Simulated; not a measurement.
# Ba4Si4N8, PBE: a self-consistent calculation at fixed positions

Program: an electronic-structure code (development build), plane waves with its own PAW datasets. The cell is disordered. It was generated, and needn't be a real material.

## Input

Lengths are in Å, energies in eV and positions fractional. Keys for the starting density, mixing and convergence are left out.

```yaml
crystal:
  lattice:
    - [4.107608, -0.045882, 0.732544]
    - [0.352838, 8.21292, 0.841807]
    - [-3.223008, -0.987905, 6.679721]
  atoms:
    - { symbol: Ba, position: [0.664871, 0.213224, 0.959681] }
    - { symbol: Ba, position: [0.282973, 0.919501, 0.142042] }
    - { symbol: Ba, position: [0.643802, 0.342379, 0.410431] }
    - { symbol: Ba, position: [0.147375, 0.0055, 0.579912] }
    - { symbol: Si, position: [0.085634, 0.421296, 0.83717] }
    - { symbol: Si, position: [0.769022, 0.649362, 0.791375] }
    - { symbol: Si, position: [0.790201, 0.680007, 0.104609] }
    - { symbol: Si, position: [0.882052, 0.700544, 0.413809] }
    - { symbol: "N", position: [0.675018, 0.815088, 0.599606] }
    - { symbol: "N", position: [0.291845, 0.640214, 0.792443] }
    - { symbol: "N", position: [0.1581, 0.40345, 0.115014] }
    - { symbol: "N", position: [0.250577, 0.318226, 0.629071] }
    - { symbol: "N", position: [0.709199, 0.90269, 0.846018] }
    - { symbol: "N", position: [0.178092, 0.622535, 0.000589] }
    - { symbol: "N", position: [0.170168, 0.560921, 0.284843] }
    - { symbol: "N", position: [0.249558, 0.54848, 0.538382] }
kpoints:
  mp_grid: { grid: [5, 3, 3], shift: [0.0, 0.5, 0.0] }
magnetization:
  spin_polarized: false
scf:
  occupations: { method: fermi_dirac }
  lower_state_search: "off"
hamiltonian:
  pseudopotentials: { kind: paw }
  xc: pbe
basis:
  ecutwfc: 420
```

## Result

- Free energy: -29399.4142 eV per cell, -1837.4634 eV per atom (its zero depends on the PAW datasets)
- Energy extrapolated to zero smearing: -29399.2991 eV per cell
- Valence electrons: 96
- k-points at the start of the run: 23
- Spin: not polarised

Electrons near each atom are the smooth valence density's integral over a sphere (radii in Å: Ba 1.40, Si 1.40, N 1.02). The spheres may overlap, only waves up to 11 Å⁻¹ are summed, and the values aren't ionic charges.

| Atom | Electrons |
|---|---|
| Ba 1 | 7.57 |
| Ba 2 | 7.54 |
| Ba 3 | 7.53 |
| Ba 4 | 7.54 |
| Si 5 | 4.08 |
| Si 6 | 4.16 |
| Si 7 | 3.84 |
| Si 8 | 3.89 |
| N 9 | 4.76 |
| N 10 | 4.76 |
| N 11 | 4.68 |
| N 12 | 4.70 |
| N 13 | 4.61 |
| N 14 | 4.90 |
| N 15 | 4.75 |
| N 16 | 4.58 |

Long-wave Fourier components of the smooth valence density, as the integral over the cell of the density times exp(-iG·r), in electrons:

| h k l | d, Å | Re | Im |
|---|---|---|---|
| 0 1 0 | 8.244 | -9.80 | 6.15 |
| 0 0 1 | 7.205 | 0.75 | 5.61 |
| 0 1 -1 | 5.557 | 2.93 | -2.46 |
| 0 1 1 | 5.302 | -1.00 | 5.79 |
| 0 2 0 | 4.122 | 1.49 | 5.05 |
| 1 0 0 | 4.020 | 1.81 | -11.4 |
| 1 0 -1 | 3.986 | 3.84 | 3.61 |
| 1 1 -1 | 3.677 | 0.79 | 6.98 |
| 1 1 0 | 3.664 | -2.52 | 12.9 |
| 0 2 -1 | 3.653 | -4.64 | -0.76 |
| 0 0 2 | 3.602 | 7.09 | -5.92 |
| 1 -1 0 | 3.565 | -5.80 | 7.48 |
| 0 2 1 | 3.507 | -0.16 | -7.93 |
| 1 -1 -1 | 3.506 | -3.95 | -4.14 |

This state isn't known to be the ground state.
